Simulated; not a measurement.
# V4Si2O8, PBE +U: a self-consistent calculation at fixed positions

Program: an electronic-structure code (development build), plane waves with its own PAW datasets. The cell is a known structure type with other elements put in, at an estimated volume. It was generated, and needn't be a real material.

## Input

Lengths are in Å, energies in eV and positions fractional. Keys for the starting density, mixing and convergence are left out.

```yaml
crystal:
  lattice:
    - [0.0, 4.17064822, 4.17064822]
    - [4.17064822, 0.0, 4.17064822]
    - [4.17064822, 4.17064822, 0.0]
  atoms:
    - { symbol: V, position: [0.625, 0.625, 0.625], spin: 2.0 }
    - { symbol: V, position: [0.125, 0.625, 0.625], spin: 2.0 }
    - { symbol: V, position: [0.625, 0.625, 0.125], spin: 2.0 }
    - { symbol: V, position: [0.625, 0.125, 0.625], spin: 2.0 }
    - { symbol: Si, position: [0.0, 0.0, 0.0] }
    - { symbol: Si, position: [0.25, 0.25, 0.25] }
    - { symbol: O, position: [0.368, 0.368, 0.368] }
    - { symbol: O, position: [0.354, 0.882, 0.882] }
    - { symbol: O, position: [0.368, 0.368, 0.896] }
    - { symbol: O, position: [0.882, 0.354, 0.882] }
    - { symbol: O, position: [0.896, 0.368, 0.368] }
    - { symbol: O, position: [0.882, 0.882, 0.882] }
    - { symbol: O, position: [0.368, 0.896, 0.368] }
    - { symbol: O, position: [0.882, 0.882, 0.354] }
kpoints:
  mp_grid: { grid: [4, 4, 4], shift: [0.0, 0.0, 0.0] }
magnetization:
  spin_polarized: true
scf:
  occupations: { method: fermi_dirac, width: 0.1135 }
hamiltonian:
  pseudopotentials: { kind: paw }
  xc: pbe
  hubbard:
    projectors: all-electron-ortho-atomic
    sites: [{ species: V, l: d, u_eff: 2.73 }]
basis:
  ecutwfc: 420
```

## Result

- Free energy: -17466.2498 eV per cell, -1247.5893 eV per atom (its zero depends on the PAW datasets)
- Energy extrapolated to zero smearing: -17466.2497 eV per cell
- Valence electrons: 108
- k-points at the start of the run: 36 (the crystal's symmetry wasn't imposed)
- Spin: collinear
- Total spin moment of the cell: about 0.0 μB

Electrons near each atom are the smooth valence density's integral over a sphere (radii in Å: V 1.40, Si 1.40, O 0.95). The spheres may overlap, only waves up to 11 Å⁻¹ are summed, and the values aren't ionic charges. The spin moments are the program's own, from other spheres that don't overlap.

| Atom | Electrons | Spin moment, μB |
|---|---|---|
| V 1 | 12.35 | -2.18 |
| V 2 | 12.35 | -2.18 |
| V 3 | 12.35 | 2.18 |
| V 4 | 12.35 | 2.18 |
| Si 5 | 5.99 | 0.00 |
| Si 6 | 5.99 | 0.00 |
| O 7 | 5.83 | 0.00 |
| O 8 | 5.83 | 0.00 |
| O 9 | 5.83 | 0.00 |
| O 10 | 5.83 | 0.00 |
| O 11 | 5.83 | 0.00 |
| O 12 | 5.83 | 0.00 |
| O 13 | 5.83 | 0.00 |
| O 14 | 5.83 | 0.00 |

Long-wave Fourier components of the smooth valence density, as its integral over the cell times exp(-iG·r), in electrons:

| h k l | d, Å | Re | Im |
|---|---|---|---|
| 0 0 1 | 4.816 | -10.8 | 10.8 |
| 0 1 0 | 4.816 | -10.8 | 10.8 |
| 1 0 0 | 4.816 | -10.8 | 10.8 |
| 1 1 1 | 4.816 | -10.8 | -10.8 |
| 1 2 1 | 2.949 | 1.95 | 0.00 |
| 2 1 1 | 2.949 | 1.94 | 0.00 |
| 0 1 -1 | 2.949 | 1.94 | 0.00 |
| 1 0 -1 | 2.949 | 1.95 | 0.00 |
| 1 1 2 | 2.949 | 1.95 | 0.00 |
| 1 -1 0 | 2.949 | 1.95 | 0.00 |
| 0 1 2 | 2.515 | 11.3 | 11.3 |
| 0 2 1 | 2.515 | 11.3 | 11.3 |
| 1 0 2 | 2.515 | 11.4 | 11.4 |
| 1 1 -1 | 2.515 | 11.4 | -11.4 |

This state isn't known to be the ground state.
